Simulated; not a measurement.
# Er2Ni2Si6, r2SCAN: a self-consistent calculation at fixed positions

Program: an electronic-structure code (development build), plane waves with its own PAW datasets. The cell matches entry 2207684 of the Crystallography Open Database, at 1.023 times its volume per atom.

## Input

Lengths are in Å, energies in eV and positions fractional. Keys for the starting density, mixing and convergence are left out.

```yaml
crystal:
  lattice:
    - [1.97264193, 10.5544808, 0.0]
    - [1.97264193, -10.5544808, 0.0]
    - [0.0, 0.0, -3.96150758]
  atoms:
    - { symbol: Er, position: [0.33122, 0.66878, 0.5], spin: 3.0 }
    - { symbol: Er, position: [0.66878, 0.33122, 0.5], spin: 3.0 }
    - { symbol: Ni, position: [0.11061, 0.88939, 0.0], spin: 2.0 }
    - { symbol: Ni, position: [0.88939, 0.11061, 0.0], spin: 2.0 }
    - { symbol: Si, position: [0.05585, 0.94415, 0.5] }
    - { symbol: Si, position: [0.94415, 0.05585, 0.5] }
    - { symbol: Si, position: [0.21787, 0.78213, 0.0] }
    - { symbol: Si, position: [0.78213, 0.21787, 0.0] }
    - { symbol: Si, position: [0.44397, 0.55603, 0.0] }
    - { symbol: Si, position: [0.55603, 0.44397, 0.0] }
kpoints:
  mp_grid: { grid: [5, 5, 5], shift: [0.0, 0.0, 0.5] }
magnetization:
  spin_polarized: true
scf:
  occupations: { method: fermi_dirac }
hamiltonian:
  pseudopotentials: { kind: paw }
  xc: r2scan
basis:
  ecutwfc: 500
```

## Result

- Free energy: -39731.1235 eV per cell, -3973.1124 eV per atom (its zero depends on the PAW datasets)
- Energy extrapolated to zero smearing: -39731.0563 eV per cell
- Valence electrons: 104
- k-points at the start of the run: 63 (the crystal's symmetry wasn't imposed)
- Spin: collinear
- Total spin moment of the cell: about 5.8 μB

Electrons near each atom are the smooth valence density's integral over a sphere (radii in Å: Er 1.40, Ni 1.38, Si 1.40). The spheres may overlap, only waves up to 11 Å⁻¹ are summed, and the values aren't ionic charges. The spin moments are the program's own, from other spheres that don't overlap.

| Atom | Electrons | Spin moment, μB |
|---|---|---|
| Er 1 | 19.88 | 2.93 |
| Er 2 | 19.88 | 2.93 |
| Ni 3 | 18.33 | 0.00 |
| Ni 4 | 18.33 | 0.00 |
| Si 5 | 3.50 | 0.00 |
| Si 6 | 3.50 | 0.00 |
| Si 7 | 3.63 | -0.01 |
| Si 8 | 3.63 | -0.01 |
| Si 9 | 3.51 | -0.01 |
| Si 10 | 3.51 | -0.01 |

Long-wave Fourier components of the smooth valence density, as its integral over the cell times exp(-iG·r), in electrons:

| h k l | d, Å | Re | Im |
|---|---|---|---|
| 1 -1 0 | 10.555 | -11.3 | 0.00 |
| 2 -2 0 | 5.277 | -42.1 | 0.00 |
| 0 0 1 | 3.962 | 0.83 | 0.00 |
| 0 1 0 | 3.878 | 7.84 | 0.00 |
| 1 0 0 | 3.878 | 7.84 | 0.00 |
| 1 -1 1 | 3.709 | 19.2 | 0.00 |
| 1 -1 -1 | 3.709 | 19.2 | 0.00 |
| 3 -3 0 | 3.518 | 12.1 | 0.00 |
| 1 -2 0 | 3.441 | 15.1 | 0.00 |
| 2 -1 0 | 3.441 | 15.1 | 0.00 |
| 2 -2 1 | 3.168 | -11.1 | 0.00 |
| 2 -2 -1 | 3.168 | -11.1 | 0.00 |
| 2 -3 0 | 2.882 | -39.2 | 0.00 |
| 3 -2 0 | 2.882 | -39.2 | 0.00 |

This state isn't known to be the ground state. An open f shell has many self-consistent states, and a run often ends in a higher one.
